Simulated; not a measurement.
# Y4Mo2B4Cl2, r2SCAN: a self-consistent calculation at fixed positions

Program: an electronic-structure code (development build), plane waves with its own PAW datasets. The cell is a known structure type with other elements put in, at an estimated volume. It was generated, and needn't be a real material.

## Input

Lengths are in Å, energies in eV and positions fractional. Keys for the starting density, mixing and convergence are left out.

```yaml
crystal:
  lattice:
    - [7.003694, 0.0, 0.0]
    - [0.0, 7.003694, 0.0]
    - [0.0, 0.0, 4.227098]
  atoms:
    - { symbol: "Y", position: [0.17653, 0.67653, 0.5] }
    - { symbol: "Y", position: [0.32347, 0.17653, 0.5] }
    - { symbol: "Y", position: [0.82347, 0.32347, 0.5] }
    - { symbol: "Y", position: [0.67653, 0.82347, 0.5] }
    - { symbol: Mo, position: [0.0, 0.0, 0.0] }
    - { symbol: Mo, position: [0.5, 0.5, 0.0] }
    - { symbol: B, position: [0.62546, 0.12546, 0.0] }
    - { symbol: B, position: [0.87454, 0.62546, 0.0] }
    - { symbol: B, position: [0.37454, 0.87454, 0.0] }
    - { symbol: B, position: [0.12546, 0.37454, 0.0] }
    - { symbol: Cl, position: [0.0, 0.0, 0.5] }
    - { symbol: Cl, position: [0.5, 0.5, 0.5] }
kpoints:
  mp_grid: { grid: [3, 3, 4], shift: [0.5, 0.5, 0.5] }
magnetization:
  spin_polarized: false
scf:
  occupations: { method: fermi_dirac, width: 0.0184 }
  lower_state_search: "off"
hamiltonian:
  pseudopotentials: { kind: paw }
  xc: r2scan
basis:
  ecutwfc: 500
```

## Result

- Free energy: -28165.8093 eV per cell, -2347.1508 eV per atom (its zero depends on the PAW datasets)
- Energy extrapolated to zero smearing: -28165.8093 eV per cell
- Valence electrons: 98
- k-points at the start of the run: 6
- Spin: not polarised

Electrons near each atom are the smooth valence density's integral over a sphere (radii in Å: Y 1.40, Mo 1.40, B 1.15, Cl 1.28). The spheres may overlap, only waves up to 11 Å⁻¹ are summed, and the values aren't ionic charges.

| Atom | Electrons |
|---|---|
| Y 1 | 8.92 |
| Y 2 | 8.92 |
| Y 3 | 8.92 |
| Y 4 | 8.92 |
| Mo 5 | 13.06 |
| Mo 6 | 13.06 |
| B 7 | 2.31 |
| B 8 | 2.31 |
| B 9 | 2.31 |
| B 10 | 2.31 |
| Cl 11 | 7.06 |
| Cl 12 | 7.06 |

Long-wave Fourier components of the smooth valence density, as its integral over the cell times exp(-iG·r), in electrons:

| h k l | d, Å | Re | Im |
|---|---|---|---|
| 1 1 0 | 4.952 | 21.7 | 0.00 |
| 1 -1 0 | 4.952 | 21.7 | 0.00 |
| 0 0 1 | 4.227 | -9.51 | 0.00 |
| 0 2 0 | 3.502 | 11.0 | 0.00 |
| 2 0 0 | 3.502 | 11.0 | 0.00 |
| 1 1 1 | 3.215 | 10.7 | 0.00 |
| 1 1 -1 | 3.215 | 10.7 | 0.00 |
| 1 -1 1 | 3.215 | 10.7 | 0.00 |
| 1 -1 -1 | 3.215 | 10.7 | 0.00 |
| 1 2 0 | 3.132 | -11.6 | 0.00 |
| 1 -2 0 | 3.132 | 11.6 | 0.00 |
| 2 1 0 | 3.132 | 11.6 | 0.00 |
| 2 -1 0 | 3.132 | -11.6 | 0.00 |
| 0 2 1 | 2.697 | 18.8 | 0.00 |

This state isn't known to be the ground state.
